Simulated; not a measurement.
# Nb4, a composed functional: a self-consistent calculation at fixed positions

Program: an electronic-structure code (development build), plane waves with its own PAW datasets. The cell is a known structure type with other elements put in, then strained and with its atoms displaced. It was generated, and needn't be a real material.

## Input

Lengths are in Å, energies in eV and positions fractional. Keys for the starting density, mixing and convergence are left out.

```yaml
crystal:
  lattice:
    - [3.951359, -0.014062, 0.039551]
    - [-0.014062, 4.095671, -0.027381]
    - [0.039551, -0.027381, 4.011677]
  atoms:
    - { symbol: Nb, position: [0.996481, 0.5455, 0.532022] }
    - { symbol: Nb, position: [0.482016, 0.000331, 0.531428] }
    - { symbol: Nb, position: [0.483423, 0.486962, 0.014923] }
    - { symbol: Nb, position: [0.007221, 0.057493, 0.014509] }
kpoints:
  mp_grid: { grid: [5, 5, 5], shift: [0.5, 0.5, 0.5] }
magnetization:
  spin_polarized: false
scf:
  occupations: { method: methfessel_paxton, width: 0.0171 }
  lower_state_search: "off"
hamiltonian:
  pseudopotentials: { kind: paw }
  xc: { exchange: r2scan, correlation: pbe }
basis:
  ecutwfc: 500
```

## Result

- Free energy: -18249.5694 eV per cell, -4562.3924 eV per atom (its zero depends on the PAW datasets)
- Energy extrapolated to zero smearing: -18249.5694 eV per cell
- Valence electrons: 52
- k-points at the start of the run: 63
- Spin: not polarised

Electrons near each atom are the smooth valence density's integral over a sphere (radii in Å: Nb 1.40). The spheres may overlap, only waves up to 11 Å⁻¹ are summed, and the values aren't ionic charges.

| Atom | Electrons |
|---|---|
| Nb 1 | 11.76 |
| Nb 2 | 11.77 |
| Nb 3 | 11.80 |
| Nb 4 | 11.81 |

Long-wave Fourier components of the smooth valence density, as its integral over the cell times exp(-iG·r), in electrons:

| h k l | d, Å | Re | Im |
|---|---|---|---|
| 0 1 0 | 4.095 | -0.19 | -1.41 |
| 0 0 1 | 4.011 | 0.30 | 1.90 |
| 1 0 0 | 3.951 | 0.09 | -2.14 |
| 0 1 -1 | 2.885 | -0.04 | -4.75 |
| 1 -1 0 | 2.853 | 0.03 | -0.55 |
| 0 1 1 | 2.846 | -1.27 | -4.51 |
| 1 0 1 | 2.843 | 0.03 | -0.34 |
| 1 1 0 | 2.834 | -0.38 | -0.39 |
| 1 0 -1 | 2.787 | -0.03 | -0.42 |
| 1 -1 1 | 2.351 | 19.4 | 0.86 |
| 1 1 1 | 2.320 | 18.0 | -4.40 |
| 1 1 -1 | 2.309 | 18.3 | 0.98 |
| 1 -1 -1 | 2.299 | 17.6 | 6.17 |
| 0 2 0 | 2.048 | 13.8 | -4.03 |

This state isn't known to be the ground state.
